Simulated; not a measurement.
# Br3AsY3, PBEsol with spin-orbit coupling: a self-consistent calculation at fixed positions

Program: an electronic-structure code (development build), plane waves with its own PAW datasets. The cell is a known structure type with other elements put in, at an estimated volume. It was generated, and needn't be a real material.

## Input

Lengths are in Å, energies in eV and positions fractional. Keys for the starting density, mixing and convergence are left out.

```yaml
crystal:
  lattice:
    - [6.289169, 0.0, 0.0]
    - [-1.719807, 6.049451, 0.0]
    - [-1.719807, -2.276883, 5.604614]
  atoms:
    - { symbol: Br, position: [0.9957, 0.9957, 0.6088] }
    - { symbol: Br, position: [0.6088, 0.9957, 0.9957] }
    - { symbol: Br, position: [0.9957, 0.6088, 0.9957] }
    - { symbol: As, position: [0.4458, 0.4458, 0.4458] }
    - { symbol: "Y", position: [0.431, 0.431, 0.067] }
    - { symbol: "Y", position: [0.067, 0.431, 0.431] }
    - { symbol: "Y", position: [0.431, 0.067, 0.431] }
kpoints:
  mp_grid: { grid: [3, 3, 3], shift: [0.0, 0.0, 0.0] }
magnetization:
  noncollinear: true
  spin_orbit: true
scf:
  occupations: { method: fermi_dirac }
hamiltonian:
  pseudopotentials: { kind: paw_fr }
  xc: pbesol
total_charge: 1
basis:
  ecutwfc: 420
```

## Result

- Free energy: -24423.3343 eV per cell, -3489.0478 eV per atom (its zero depends on the PAW datasets)
- Energy extrapolated to zero smearing: -24423.1905 eV per cell
- Valence electrons: 68
- k-points at the start of the run: 6
- Spin: spinor wavefunctions, with every site's spin moment under 0.01 μB

Electrons near each atom are the smooth valence density's integral over a sphere (radii in Å: Br 1.40, As 1.40, Y 1.40). The spheres may overlap, only waves up to 11 Å⁻¹ are summed, and the values aren't ionic charges.

| Atom | Electrons |
|---|---|
| Br 1 | 5.95 |
| Br 2 | 5.95 |
| Br 3 | 5.95 |
| As 4 | 14.76 |
| Y 5 | 8.91 |
| Y 6 | 8.91 |
| Y 7 | 8.91 |

Long-wave Fourier components of the smooth valence density, as its integral over the cell times exp(-iG·r), in electrons:

| h k l | d, Å | Re | Im |
|---|---|---|---|
| 0 0 1 | 5.605 | -13.5 | -11.3 |
| 0 1 0 | 5.605 | -13.5 | -11.3 |
| 1 0 0 | 5.605 | -13.5 | -11.3 |
| 0 1 -1 | 5.019 | 7.96 | 0.00 |
| 1 0 -1 | 5.019 | 7.96 | 0.00 |
| 1 -1 0 | 5.019 | 7.96 | 0.00 |
| 1 -1 1 | 3.739 | -6.51 | -0.59 |
| 1 -1 -1 | 3.739 | -6.51 | 0.59 |
| 1 1 -1 | 3.739 | -6.51 | -0.59 |
| 0 1 1 | 3.378 | -1.47 | 15.9 |
| 1 0 1 | 3.378 | -1.47 | 15.9 |
| 1 1 0 | 3.378 | -1.47 | 15.9 |
| 0 1 -2 | 2.998 | -13.1 | 0.29 |
| 0 2 -1 | 2.998 | -13.1 | -0.29 |

This state isn't known to be the ground state.
